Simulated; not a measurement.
# C6K2Mn, r2SCAN: a self-consistent calculation at fixed positions

Program: an electronic-structure code (development build), plane waves with its own PAW datasets. The cell is a known structure type with other elements put in, at an estimated volume. It was generated, and needn't be a real material.

## Input

Lengths are in Å, energies in eV and positions fractional. Keys for the starting density, mixing and convergence are left out.

```yaml
crystal:
  lattice:
    - [0.0, 3.942136, 3.942136]
    - [3.942136, 0.0, 3.942136]
    - [3.942136, 3.942136, 0.0]
  atoms:
    - { symbol: C, position: [0.764, 0.236, 0.236] }
    - { symbol: C, position: [0.236, 0.764, 0.236] }
    - { symbol: C, position: [0.236, 0.764, 0.764] }
    - { symbol: C, position: [0.764, 0.236, 0.764] }
    - { symbol: C, position: [0.236, 0.236, 0.764] }
    - { symbol: C, position: [0.764, 0.764, 0.236] }
    - { symbol: K, position: [0.25, 0.25, 0.25] }
    - { symbol: K, position: [0.75, 0.75, 0.75] }
    - { symbol: Mn, position: [0.0, 0.0, 0.0] }
kpoints:
  mp_grid: { grid: [4, 4, 4], shift: [0.0, 0.0, 0.0] }
magnetization:
  spin_polarized: false
scf:
  occupations: { method: fermi_dirac }
  lower_state_search: "off"
hamiltonian:
  pseudopotentials: { kind: paw }
  xc: r2scan
total_charge: -2
basis:
  ecutwfc: 500
```

## Result

- Free energy: -8459.4061 eV per cell, -939.9340 eV per atom (its zero depends on the PAW datasets)
- Energy extrapolated to zero smearing: -8459.3145 eV per cell
- Valence electrons: 59
- k-points at the start of the run: 8
- Spin: not polarised

Electrons near each atom are the smooth valence density's integral over a sphere (radii in Å: C 1.06, K 1.40, Mn 1.40). The spheres may overlap, only waves up to 11 Å⁻¹ are summed, and the values aren't ionic charges.

| Atom | Electrons |
|---|---|
| C 1 | 3.45 |
| C 2 | 3.45 |
| C 3 | 3.45 |
| C 4 | 3.45 |
| C 5 | 3.45 |
| C 6 | 3.45 |
| K 7 | 8.11 |
| K 8 | 8.11 |
| Mn 9 | 16.88 |

Long-wave Fourier components of the smooth valence density, as its integral over the cell times exp(-iG·r), in electrons:

| h k l | d, Å | Re | Im |
|---|---|---|---|
| 0 1 0 | 4.552 | 14.1 | 0.00 |
| 1 0 0 | 4.552 | 14.1 | 0.00 |
| 1 1 1 | 4.552 | 14.1 | 0.00 |
| 0 0 1 | 4.552 | 14.1 | 0.00 |
| 0 1 1 | 3.942 | 5.52 | 0.00 |
| 1 0 1 | 3.942 | 5.52 | 0.00 |
| 1 1 0 | 3.942 | 5.52 | 0.00 |
| 0 1 -1 | 2.788 | 15.3 | 0.00 |
| 1 0 -1 | 2.788 | 15.3 | 0.00 |
| 1 1 2 | 2.788 | 15.3 | 0.00 |
| 1 2 1 | 2.788 | 15.3 | 0.00 |
| 1 -1 0 | 2.788 | 15.3 | 0.00 |
| 2 1 1 | 2.788 | 15.3 | 0.00 |
| 0 1 2 | 2.377 | 8.47 | 0.00 |

This state isn't known to be the ground state.
